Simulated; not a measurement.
# MnNi, PBEsol: a self-consistent calculation at fixed positions

Program: an electronic-structure code (development build), plane waves with its own PAW datasets. The cell is a known structure type with other elements put in, at an estimated volume, with no exact symmetry. It was generated, and needn't be a real material.

## Input

Lengths are in Å, energies in eV and positions fractional. Keys for the starting density, mixing and convergence are left out.

```yaml
crystal:
  lattice:
    - [2.82310052, 0.0684441, -0.0342541]
    - [-1.33721983, 2.13647869, 0.02363604]
    - [0.06290724, -0.25984278, 4.3140819]
  atoms:
    - { symbol: Mn, position: [0.314008427, 0.640725019, 0.269967644], spin: 4.08, spin_axis: [0.0, 0.0, 1.0] }
    - { symbol: Ni, position: [0.68430356, 0.38464471, 0.739154071], spin: 1.81, spin_axis: [0.97754, 0.0, -0.21075] }
kpoints:
  mp_grid: { grid: [7, 8, 4], shift: [0.5, 0.5, 0.5] }
magnetization:
  noncollinear: true
  spin_orbit: false
scf:
  occupations: { method: gaussian, width: 0.0451 }
hamiltonian:
  pseudopotentials: { kind: paw }
  xc: pbesol
basis:
  ecutwfc: 420
```

## Result

The moments were held by a constraint that the input above leaves out: spin_locking {"lock_directions": true}.

- Free energy: -9672.8262 eV per cell, -4836.4131 eV per atom (its zero depends on the PAW datasets)
- Energy extrapolated to zero smearing: -9672.8237 eV per cell
- Valence electrons: 33
- k-points at the start of the run: 112
- Spin: spinor wavefunctions
- Total spin moment of the cell: about (0.0, 0.0, 3.3) μB

Electrons near each atom are the smooth valence density's integral over a sphere (radii in Å: Mn 1.40, Ni 1.38). The spheres may overlap, only waves up to 11 Å⁻¹ are summed, and the values aren't ionic charges. The spin moments are the program's own, under a smooth weight round each atom that overlaps its neighbours', so an atom can show some of a neighbour's spin and they needn't add up to the total.

| Atom | Electrons | Spin moment (x, y, z), μB |
|---|---|---|
| Mn 1 | 14.48 | 0.00, 0.00, 3.00 |
| Ni 2 | 17.62 | 0.00, 0.00, 0.04 |

Long-wave Fourier components of the smooth valence density, as the integral over the cell of the density times exp(-iG·r), in electrons:

| h k l | d, Å | Re | Im |
|---|---|---|---|
| 0 0 1 | 4.315 | -2.62 | 3.28 |
| 1 0 0 | 2.429 | -8.34 | 2.85 |
| 1 -1 0 | 2.302 | -7.51 | -3.53 |
| 0 1 0 | 2.165 | -13.4 | -1.15 |
| 0 0 2 | 2.158 | -18.8 | 0.49 |
| 1 0 -1 | 2.142 | 18.1 | 1.53 |
| 1 0 1 | 2.091 | -16.3 | -1.06 |
| 1 -1 1 | 2.060 | 17.6 | 0.12 |
| 1 -1 -1 | 2.003 | -15.8 | -0.40 |
| 0 1 -1 | 1.980 | -11.4 | 2.83 |
| 0 1 1 | 1.892 | 13.1 | -3.21 |
| 1 0 -2 | 1.636 | 3.26 | -2.42 |
| 1 -1 2 | 1.601 | 2.81 | 2.69 |
| 1 0 2 | 1.591 | 7.85 | -2.60 |
